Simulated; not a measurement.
# Hg2Pr2Cs2Se6, PBE: a self-consistent calculation at fixed positions

Program: an electronic-structure code (development build), plane waves with its own PAW datasets. The cell is strained, with displaced atoms. It was generated, and needn't be a real material.

## Input

Lengths are in Å, energies in eV and positions fractional. Keys for the starting density, mixing and convergence are left out.

```yaml
crystal:
  lattice:
    - [4.191407, -0.005402, 0.005358]
    - [2.105502, -7.61336, -0.005744]
    - [-0.013886, -0.012034, -10.923261]
  atoms:
    - { symbol: Hg, position: [0.461085, 0.080558, 0.765436] }
    - { symbol: Hg, position: [0.529282, 0.908182, 0.2458] }
    - { symbol: Pr, position: [0.034551, 0.002907, 0.000923] }
    - { symbol: Pr, position: [0.043561, 0.009224, 0.497447] }
    - { symbol: Cs, position: [0.777011, 0.504701, 0.742037] }
    - { symbol: Cs, position: [0.285625, 0.484922, 0.23811] }
    - { symbol: Se, position: [0.332452, 0.270617, 0.936892] }
    - { symbol: Se, position: [0.659581, 0.771389, 0.463773] }
    - { symbol: Se, position: [0.620589, 0.760176, 0.043708] }
    - { symbol: Se, position: [0.368509, 0.244809, 0.546983] }
    - { symbol: Se, position: [0.028146, 0.90928, 0.745375] }
    - { symbol: Se, position: [0.97573, 0.116861, 0.251664] }
kpoints:
  mp_grid: { grid: [5, 3, 2], shift: [0.0, 0.0, 0.5] }
magnetization:
  spin_polarized: false
scf:
  occupations: { method: fermi_dirac }
  lower_state_search: "off"
hamiltonian:
  pseudopotentials: { kind: paw }
  xc: pbe
basis:
  ecutwfc: 420
```

## Result

- Free energy: -85663.2942 eV per cell, -7138.6079 eV per atom (its zero depends on the PAW datasets)
- Energy extrapolated to zero smearing: -85662.7950 eV per cell
- Valence electrons: 180
- k-points at the start of the run: 15
- Spin: not polarised

Electrons near each atom are the smooth valence density's integral over a sphere (radii in Å: Hg 1.40, Pr 1.40, Cs 1.40, Se 1.40). The spheres may overlap, only waves up to 11 Å⁻¹ are summed, and the values aren't ionic charges.

| Atom | Electrons |
|---|---|
| Hg 1 | 18.92 |
| Hg 2 | 18.80 |
| Pr 3 | 10.51 |
| Pr 4 | 10.57 |
| Cs 5 | 6.71 |
| Cs 6 | 6.71 |
| Se 7 | 15.23 |
| Se 8 | 15.13 |
| Se 9 | 15.19 |
| Se 10 | 15.16 |
| Se 11 | 15.31 |
| Se 12 | 15.23 |

Long-wave Fourier components of the smooth valence density, as its integral over the cell times exp(-iG·r), in electrons:

| h k l | d, Å | Re | Im |
|---|---|---|---|
| 0 0 1 | 10.923 | 1.21 | 2.48 |
| 0 1 0 | 7.611 | 64.2 | -2.24 |
| 0 1 1 | 6.251 | 14.9 | 0.62 |
| 0 1 -1 | 6.238 | -18.7 | -0.26 |
| 0 0 2 | 5.462 | -8.23 | 1.58 |
| 0 1 2 | 4.442 | -13.4 | 5.03 |
| 0 1 -2 | 4.433 | -24.6 | 1.30 |
| 1 1 0 | 4.044 | -32.3 | -6.40 |
| 1 0 0 | 4.038 | -20.6 | -6.01 |
| 0 2 0 | 3.805 | -5.23 | 6.62 |
| 1 1 -1 | 3.795 | 21.4 | 0.03 |
| 1 0 -1 | 3.792 | -15.2 | -4.44 |
| 1 1 1 | 3.790 | -20.9 | -5.15 |
| 1 0 1 | 3.784 | 11.2 | -2.68 |

This state isn't known to be the ground state.
